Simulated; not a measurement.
# Te4Au2Sm2, a composed functional: a self-consistent calculation at fixed positions

Program: an electronic-structure code (development build), plane waves with its own PAW datasets. The cell is a known structure type with other elements put in, at an estimated volume. It was generated, and needn't be a real material.

## Input

Lengths are in Å, energies in eV and positions fractional. Keys for the starting density, mixing and convergence are left out.

```yaml
crystal:
  lattice:
    - [3.91009348, 0.0, 0.0]
    - [0.0, 12.12649433, 0.0]
    - [0.0, 0.0, 4.57045131]
  atoms:
    - { symbol: Te, position: [0.5, 0.08158, 0.19745] }
    - { symbol: Te, position: [0.5, 0.41842, 0.19745] }
    - { symbol: Te, position: [0.5, 0.91842, 0.80255] }
    - { symbol: Te, position: [0.5, 0.58158, 0.80255] }
    - { symbol: Au, position: [0.0, 0.0, 0.5] }
    - { symbol: Au, position: [0.0, 0.5, 0.5] }
    - { symbol: Sm, position: [0.0, 0.25, 0.73103] }
    - { symbol: Sm, position: [0.0, 0.75, 0.26897] }
kpoints:
  mp_grid: { grid: [5, 2, 4], shift: [0.0, 0.5, 0.5] }
magnetization:
  spin_polarized: false
scf:
  occupations: { method: gaussian, width: 0.0452 }
  lower_state_search: "off"
hamiltonian:
  pseudopotentials: { kind: paw }
  xc:
    exchange: { pbe: { weight: 1.0, kappa: 1.193, mu: 0.1978 } }
    correlation: pbe
basis:
  ecutwfc: 420
```

## Result

- Free energy: -70546.8555 eV per cell, -8818.3569 eV per atom (its zero depends on the PAW datasets)
- Energy extrapolated to zero smearing: -70546.8125 eV per cell
- Valence electrons: 134
- k-points at the start of the run: 6
- Spin: not polarised

Electrons near each atom are the smooth valence density's integral over a sphere (radii in Å: Te 1.40, Au 1.40, Sm 1.40). The spheres may overlap, only waves up to 11 Å⁻¹ are summed, and the values aren't ionic charges.

| Atom | Electrons |
|---|---|
| Te 1 | 14.30 |
| Te 2 | 14.30 |
| Te 3 | 14.30 |
| Te 4 | 14.30 |
| Au 5 | 18.17 |
| Au 6 | 18.17 |
| Sm 7 | 13.64 |
| Sm 8 | 13.64 |

Long-wave Fourier components of the smooth valence density, as its integral over the cell times exp(-iG·r), in electrons:

| h k l | d, Å | Re | Im |
|---|---|---|---|
| 0 2 0 | 6.063 | 35.3 | 0.00 |
| 0 0 1 | 4.571 | -17.3 | 0.00 |
| 0 1 1 | 4.277 | 0.31 | 0.00 |
| 0 1 -1 | 4.277 | -0.31 | 0.00 |
| 1 0 0 | 3.910 | 3.94 | 0.00 |
| 0 2 1 | 3.650 | -17.3 | 0.00 |
| 0 2 -1 | 3.650 | -17.3 | 0.00 |
| 1 2 0 | 3.286 | -14.4 | 0.00 |
| 1 -2 0 | 3.286 | -14.4 | 0.00 |
| 0 4 0 | 3.032 | 23.4 | 0.00 |
| 0 3 1 | 3.028 | -53.1 | 0.00 |
| 0 3 -1 | 3.028 | 53.1 | 0.00 |
| 1 0 1 | 2.971 | -37.3 | 0.00 |
| 1 0 -1 | 2.971 | -37.3 | 0.00 |

This state isn't known to be the ground state.
